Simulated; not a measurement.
# Cr2N2Li2, PBE +U with spin-orbit coupling: a self-consistent calculation at fixed positions

Program: an electronic-structure code (development build), plane waves with its own PAW datasets. The cell is a known structure type with other elements put in, at an estimated volume. It was generated, and needn't be a real material.

## Input

Lengths are in Å, energies in eV and positions fractional. Keys for the starting density, mixing and convergence are left out.

```yaml
crystal:
  lattice:
    - [0.0, 6.59958414, 0.0]
    - [-1.90513723, 3.29979207, 3.58924305]
    - [1.90513723, 3.29979207, 3.58924305]
  atoms:
    - { symbol: Cr, position: [0.16665, 0.49995, 0.50005], spin: 3, spin_axis: [1.0, 0.0, 0.0] }
    - { symbol: Cr, position: [0.66665, 0.99995, 5.0e-05], spin: 3, spin_axis: [-0.5, 0.86602, 0.0] }
    - { symbol: "N", position: [0.41665, 0.24995, 0.25005] }
    - { symbol: "N", position: [0.91665, 0.74995, 0.75005] }
    - { symbol: Li, position: [0.25, 0.75, 0.75] }
    - { symbol: Li, position: [0.75, 0.25, 0.25] }
kpoints:
  mp_grid: { grid: [4, 5, 5], shift: [0.0, 0.0, 0.0] }
magnetization:
  noncollinear: true
  spin_orbit: true
scf:
  occupations: { method: fermi_dirac }
hamiltonian:
  pseudopotentials: { kind: paw_fr }
  xc: pbe
  hubbard:
    projectors: all-electron-ortho-atomic
    sites: [{ species: Cr, l: d, u_eff: 6.83 }]
basis:
  ecutwfc: 420
```

## Result

- Free energy: -7925.9211 eV per cell, -1320.9869 eV per atom (its zero depends on the PAW datasets)
- Energy extrapolated to zero smearing: -7925.9013 eV per cell
- Valence electrons: 44
- k-points at the start of the run: 100
- Spin: spinor wavefunctions
- Total spin moment of the cell: about (3.6, 6.2, 0.0) μB

Electrons near each atom are the smooth valence density's integral over a sphere (radii in Å: Cr 1.40, N 1.02, Li 1.40). The spheres may overlap, only waves up to 11 Å⁻¹ are summed, and the values aren't ionic charges. The spin moments are the program's own, under a smooth weight round each atom that overlaps its neighbours', so an atom can show some of a neighbour's spin and they needn't add up to the total.

| Atom | Electrons | Spin moment (x, y, z), μB |
|---|---|---|
| Cr 1 | 14.01 | 2.50, 2.16, 0.00 |
| Cr 2 | 14.01 | 0.62, 3.25, 0.00 |
| N 3 | 4.99 | 0.02, 0.04, 0.00 |
| N 4 | 4.99 | 0.02, 0.04, 0.00 |
| Li 5 | 2.93 | 0.03, 0.05, 0.00 |
| Li 6 | 2.93 | 0.03, 0.05, 0.00 |

Eigenvalues of the Hubbard occupation matrices (spin and orbital together):

- Cr 1 3d: 0.00 0.00 0.09 0.09 0.16 0.76 0.83 0.83 0.99 0.99
- Cr 2 3d: 0.00 0.00 0.09 0.09 0.16 0.76 0.83 0.83 0.99 0.99

Long-wave Fourier components of the smooth valence density, as its integral over the cell times exp(-iG·r), in electrons:

| h k l | d, Å | Re | Im |
|---|---|---|---|
| 0 1 1 | 3.589 | 8.59 | 0.00 |
| 1 0 1 | 3.300 | -9.83 | 23.7 |
| 1 1 0 | 3.300 | -9.84 | 23.7 |
| 2 1 1 | 3.300 | -9.83 | -23.7 |
| 1 0 -1 | 2.429 | -8.59 | 9.12 |
| 1 1 2 | 2.429 | -8.59 | 9.12 |
| 1 2 1 | 2.429 | -8.60 | 9.12 |
| 1 -1 0 | 2.429 | -8.59 | 9.12 |
| 2 0 0 | 2.429 | -8.59 | -9.12 |
| 2 2 2 | 2.429 | -8.59 | -9.12 |
| 0 1 -1 | 1.905 | 19.4 | 0.01 |
| 3 1 2 | 1.905 | 19.4 | 0.00 |
| 3 2 1 | 1.905 | 19.4 | 0.01 |
| 0 2 2 | 1.795 | 17.6 | 0.00 |

This state isn't known to be the ground state.
